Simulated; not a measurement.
# Au2S6Cs2, a composed functional: a self-consistent calculation at fixed positions

Program: an electronic-structure code (development build), plane waves with its own PAW datasets. The cell is a known structure type with other elements put in, then strained and with its atoms displaced. It was generated, and needn't be a real material.

## Input

Lengths are in Å, energies in eV and positions fractional. Keys for the starting density, mixing and convergence are left out.

```yaml
crystal:
  lattice:
    - [6.20098, 0.034364, -0.032833]
    - [3.063946, -6.6492, -0.059924]
    - [2.797438, -0.029409, -7.029113]
  atoms:
    - { symbol: Au, position: [0.589754, 0.844389, 0.750871] }
    - { symbol: Au, position: [0.439412, 0.142065, 0.248391] }
    - { symbol: S, position: [0.199997, 0.595707, 0.741378] }
    - { symbol: S, position: [0.775259, 0.400928, 0.259738] }
    - { symbol: S, position: [0.793911, 0.831021, 0.941956] }
    - { symbol: S, position: [0.374776, 0.835607, 0.553853] }
    - { symbol: S, position: [0.21391, 0.162344, 0.069742] }
    - { symbol: S, position: [0.618129, 0.178308, 0.444136] }
    - { symbol: Cs, position: [0.12529, 0.720553, 0.264839] }
    - { symbol: Cs, position: [0.843777, 0.297306, 0.754061] }
kpoints:
  mp_grid: { grid: [4, 3, 3], shift: [0.5, 0.0, 0.5] }
magnetization:
  spin_polarized: false
scf:
  occupations: { method: fermi_dirac }
  lower_state_search: "off"
hamiltonian:
  pseudopotentials: { kind: paw }
  xc: { exchange: r2scan, correlation: pbe }
basis:
  ecutwfc: 500
```

## Result

- Free energy: -43133.0273 eV per cell, -4313.3027 eV per atom (its zero depends on the PAW datasets)
- Energy extrapolated to zero smearing: -43133.0258 eV per cell
- Valence electrons: 92
- k-points at the start of the run: 18
- Spin: not polarised

Electrons near each atom are the smooth valence density's integral over a sphere (radii in Å: Au 1.40, S 1.32, Cs 1.40). The spheres may overlap, only waves up to 11 Å⁻¹ are summed, and the values aren't ionic charges.

| Atom | Electrons |
|---|---|
| Au 1 | 17.97 |
| Au 2 | 18.03 |
| S 3 | 5.04 |
| S 4 | 5.09 |
| S 5 | 5.32 |
| S 6 | 5.22 |
| S 7 | 5.28 |
| S 8 | 5.38 |
| Cs 9 | 6.69 |
| Cs 10 | 6.69 |

Long-wave Fourier components of the smooth valence density, as its integral over the cell times exp(-iG·r), in electrons:

| h k l | d, Å | Re | Im |
|---|---|---|---|
| 0 0 1 | 7.014 | -1.00 | -0.36 |
| 0 1 0 | 6.666 | 18.6 | 0.88 |
| 1 0 0 | 5.308 | -23.1 | 3.29 |
| 1 1 0 | 5.250 | -22.2 | 1.93 |
| 1 0 1 | 5.163 | -8.54 | 1.89 |
| 1 1 1 | 5.148 | 6.88 | -1.20 |
| 0 1 1 | 4.863 | -23.9 | -2.23 |
| 0 1 -1 | 4.801 | 25.3 | 1.47 |
| 1 0 -1 | 3.673 | 18.8 | -0.62 |
| 1 1 -1 | 3.640 | -19.2 | 0.54 |
| 1 -1 0 | 3.542 | -15.8 | -1.55 |
| 1 1 2 | 3.539 | 8.07 | -0.28 |
| 1 0 2 | 3.531 | 6.80 | -2.03 |
| 0 0 2 | 3.507 | -31.0 | 0.60 |

This state isn't known to be the ground state.
